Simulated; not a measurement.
# IrF6Pt, r2SCAN with spin-orbit coupling: a self-consistent calculation at fixed positions

Program: an electronic-structure code (development build), plane waves with its own PAW datasets. The cell is a known structure type with other elements put in, then strained and with its atoms displaced. It was generated, and needn't be a real material.

## Input

Lengths are in Å, energies in eV and positions fractional. Keys for the starting density, mixing and convergence are left out.

```yaml
crystal:
  lattice:
    - [5.079138, -0.075656, -0.033529]
    - [-2.605089, 4.134949, -0.073799]
    - [-2.592421, 1.30681, 4.554084]
  atoms:
    - { symbol: Ir, position: [0.539964, 0.529571, 0.510701], spin: 1, spin_axis: [-0.48001, 0.24197, 0.84323] }
    - { symbol: F, position: [0.169858, 0.109309, 0.72603] }
    - { symbol: F, position: [0.866453, 0.346631, 0.757609] }
    - { symbol: F, position: [0.633005, 0.747422, 0.748177] }
    - { symbol: F, position: [0.725459, 0.839004, 0.277299] }
    - { symbol: F, position: [0.13892, 0.571346, 0.254336] }
    - { symbol: F, position: [0.361554, 0.237923, 0.272422] }
    - { symbol: Pt, position: [0.998584, 0.984876, 0.022109] }
kpoints:
  mp_grid: { grid: [5, 5, 4], shift: [0.0, 0.5, 0.0] }
magnetization:
  noncollinear: true
  spin_orbit: true
scf:
  occupations: { method: fermi_dirac }
hamiltonian:
  pseudopotentials: { kind: paw_fr }
  xc: r2scan
basis:
  ecutwfc: 500
```

## Result

- Free energy: -29282.4717 eV per cell, -3660.3090 eV per atom (its zero depends on the PAW datasets)
- Energy extrapolated to zero smearing: -29282.4603 eV per cell
- Valence electrons: 77
- k-points at the start of the run: 100
- Spin: spinor wavefunctions
- Total spin moment of the cell: about (-0.5, 0.2, 0.8) μB

Electrons near each atom are the smooth valence density's integral over a sphere (radii in Å: Ir 1.40, F 0.96, Pt 1.40). The spheres may overlap, only waves up to 11 Å⁻¹ are summed, and the values aren't ionic charges. The spin moments are the program's own, under a smooth weight round each atom that overlaps its neighbours', so an atom can show some of a neighbour's spin and they needn't add up to the total.

| Atom | Electrons | Spin moment (x, y, z), μB |
|---|---|---|
| Ir 1 | 17.93 | -0.04, 0.01, 0.08 |
| F 2 | 6.80 | -0.04, 0.02, 0.08 |
| F 3 | 6.87 | -0.06, 0.03, 0.11 |
| F 4 | 7.01 | -0.02, 0.01, 0.03 |
| F 5 | 7.10 | -0.03, 0.01, 0.06 |
| F 6 | 6.82 | -0.06, 0.03, 0.11 |
| F 7 | 6.95 | -0.02, 0.01, 0.04 |
| Pt 8 | 17.83 | -0.27, 0.14, 0.48 |

Long-wave Fourier components of the smooth valence density, as its integral over the cell times exp(-iG·r), in electrons:

| h k l | d, Å | Re | Im |
|---|---|---|---|
| 0 0 1 | 4.564 | -1.99 | -0.95 |
| 1 -1 -1 | 4.155 | -1.24 | -0.03 |
| 1 0 0 | 4.024 | 3.44 | 3.47 |
| 0 1 0 | 3.969 | 0.42 | 2.36 |
| 1 -1 0 | 3.706 | 31.3 | 2.76 |
| 1 0 -1 | 3.672 | 30.9 | -3.26 |
| 0 1 1 | 3.447 | 25.6 | -0.27 |
| 0 1 -1 | 2.684 | 13.2 | -1.07 |
| 1 -1 -2 | 2.682 | 13.3 | -1.56 |
| 1 0 1 | 2.623 | 12.0 | -0.22 |
| 2 -1 -1 | 2.538 | 3.24 | -3.41 |
| 1 -2 -1 | 2.435 | 5.98 | 3.56 |
| 1 1 0 | 2.373 | 2.75 | -5.57 |
| 1 0 -2 | 2.340 | 0.70 | 4.06 |

This state isn't known to be the ground state.
